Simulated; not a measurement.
# Ru2Zn6O, PBE: a self-consistent calculation at fixed positions

Program: an electronic-structure code (development build), plane waves with its own PAW datasets. The cell is a crystal's, with a point defect. It was generated, and needn't be a real material.

## Input

Lengths are in Å, energies in eV and positions fractional. Keys for the starting density, mixing and convergence are left out.

```yaml
crystal:
  lattice:
    - [0.040468, 3.984763, 0.000988]
    - [3.961403, 0.040468, 0.019623]
    - [1.960452, 2.010577, -7.954569]
  atoms:
    - { symbol: Ru, position: [0.113946, 0.123757, 0.766872] }
    - { symbol: Ru, position: [0.88671, 0.892812, 0.233899] }
    - { symbol: Zn, position: [0.500079, 0.031343, 0.995421] }
    - { symbol: Zn, position: [0.98107, 0.515459, 0.997277] }
    - { symbol: Zn, position: [0.755795, 0.235358, 0.496642] }
    - { symbol: Zn, position: [0.246272, 0.725117, 0.491787] }
    - { symbol: Zn, position: [0.623055, 0.597245, 0.748329] }
    - { symbol: Zn, position: [0.362102, 0.355243, 0.265995] }
    - { symbol: O, position: [0.684987, 0.715039, 0.512294] }
kpoints:
  mp_grid: { grid: [5, 5, 3], shift: [0.5, 0.5, 0.5] }
magnetization:
  spin_polarized: false
scf:
  occupations: { method: fermi_dirac }
  lower_state_search: "off"
hamiltonian:
  pseudopotentials: { kind: paw }
  xc: pbe
basis:
  ecutwfc: 420
```

## Result

- Free energy: -32236.5639 eV per cell, -3581.8404 eV per atom (its zero depends on the PAW datasets)
- Energy extrapolated to zero smearing: -32236.5049 eV per cell
- Valence electrons: 110
- k-points at the start of the run: 38
- Spin: not polarised

Electrons near each atom are the smooth valence density's integral over a sphere (radii in Å: Ru 1.40, Zn 1.40, O 0.95). The spheres may overlap, only waves up to 11 Å⁻¹ are summed, and the values aren't ionic charges.

| Atom | Electrons |
|---|---|
| Ru 1 | 14.97 |
| Ru 2 | 14.96 |
| Zn 3 | 11.32 |
| Zn 4 | 11.28 |
| Zn 5 | 11.59 |
| Zn 6 | 11.81 |
| Zn 7 | 11.59 |
| Zn 8 | 11.31 |
| O 9 | 5.83 |

Long-wave Fourier components of the smooth valence density, as its integral over the cell times exp(-iG·r), in electrons:

| h k l | d, Å | Re | Im |
|---|---|---|---|
| 0 0 1 | 7.965 | -3.84 | 0.20 |
| 0 0 2 | 3.982 | 0.86 | 3.31 |
| 1 0 0 | 3.865 | 3.34 | 4.96 |
| 1 0 1 | 3.865 | 4.58 | -3.72 |
| 0 1 0 | 3.853 | 2.06 | 0.77 |
| 0 1 1 | 3.835 | 6.46 | -7.74 |
| 0 1 -1 | 3.190 | 2.08 | -2.17 |
| 1 0 -1 | 3.187 | 3.51 | -1.59 |
| 1 0 2 | 3.186 | 0.75 | 4.77 |
| 0 1 2 | 3.160 | 0.38 | 5.13 |
| 1 1 1 | 2.838 | 5.62 | 2.19 |
| 1 -1 0 | 2.781 | 6.12 | -1.15 |
| 1 1 0 | 2.680 | -1.17 | 0.62 |
| 1 1 2 | 2.667 | -4.21 | 1.56 |

This state isn't known to be the ground state.
